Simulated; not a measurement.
# B4P8, r2SCAN: a self-consistent calculation at fixed positions

Program: an electronic-structure code (development build), plane waves with its own PAW datasets. The cell is a known structure type with other elements put in, at an estimated volume. It was generated, and needn't be a real material.

## Input

Lengths are in Å, energies in eV and positions fractional. Keys for the starting density, mixing and convergence are left out.

```yaml
crystal:
  lattice:
    - [5.326907, 0.0, 0.0]
    - [0.0, 5.326907, 0.0]
    - [0.0, 0.0, 5.326907]
  atoms:
    - { symbol: B, position: [0.0, 0.0, 0.0] }
    - { symbol: B, position: [0.5, 0.0, 0.5] }
    - { symbol: B, position: [0.5, 0.5, 0.0] }
    - { symbol: B, position: [0.0, 0.5, 0.5] }
    - { symbol: P, position: [0.38, 0.38, 0.38] }
    - { symbol: P, position: [0.12, 0.62, 0.88] }
    - { symbol: P, position: [0.88, 0.12, 0.62] }
    - { symbol: P, position: [0.62, 0.88, 0.12] }
    - { symbol: P, position: [0.62, 0.62, 0.62] }
    - { symbol: P, position: [0.88, 0.38, 0.12] }
    - { symbol: P, position: [0.12, 0.88, 0.38] }
    - { symbol: P, position: [0.38, 0.12, 0.88] }
kpoints:
  mp_grid: { grid: [4, 4, 4], shift: [0.5, 0.5, 0.5] }
magnetization:
  spin_polarized: false
scf:
  occupations: { method: fermi_dirac }
  lower_state_search: "off"
hamiltonian:
  pseudopotentials: { kind: paw }
  xc: r2scan
basis:
  ecutwfc: 500
```

## Result

- Free energy: -6692.5219 eV per cell, -557.7102 eV per atom (its zero depends on the PAW datasets)
- Energy extrapolated to zero smearing: -6692.4391 eV per cell
- Valence electrons: 52
- k-points at the start of the run: 4
- Spin: not polarised

Electrons near each atom are the smooth valence density's integral over a sphere (radii in Å: B 1.15, P 1.39). The spheres may overlap, only waves up to 11 Å⁻¹ are summed, and the values aren't ionic charges.

| Atom | Electrons |
|---|---|
| B 1 | 2.76 |
| B 2 | 2.76 |
| B 3 | 2.76 |
| B 4 | 2.76 |
| P 5 | 4.74 |
| P 6 | 4.74 |
| P 7 | 4.74 |
| P 8 | 4.74 |
| P 9 | 4.74 |
| P 10 | 4.74 |
| P 11 | 4.74 |
| P 12 | 4.74 |

Long-wave Fourier components of the smooth valence density, as its integral over the cell times exp(-iG·r), in electrons:

| h k l | d, Å | Re | Im |
|---|---|---|---|
| 1 1 1 | 3.075 | -0.17 | 0.00 |
| 1 1 -1 | 3.075 | -0.17 | 0.00 |
| 1 -1 1 | 3.075 | -0.17 | 0.00 |
| 1 -1 -1 | 3.075 | -0.17 | 0.00 |
| 0 0 2 | 2.663 | 5.07 | 0.00 |
| 0 2 0 | 2.663 | 5.07 | 0.00 |
| 2 0 0 | 2.663 | 5.07 | 0.00 |
| 0 2 1 | 2.382 | 4.88 | 0.00 |
| 0 2 -1 | 2.382 | -4.88 | 0.00 |
| 1 0 2 | 2.382 | 4.88 | 0.00 |
| 1 0 -2 | 2.382 | -4.88 | 0.00 |
| 2 1 0 | 2.382 | 4.88 | 0.00 |
| 2 -1 0 | 2.382 | -4.88 | 0.00 |
| 1 1 2 | 2.175 | -2.29 | 0.00 |

This state isn't known to be the ground state.
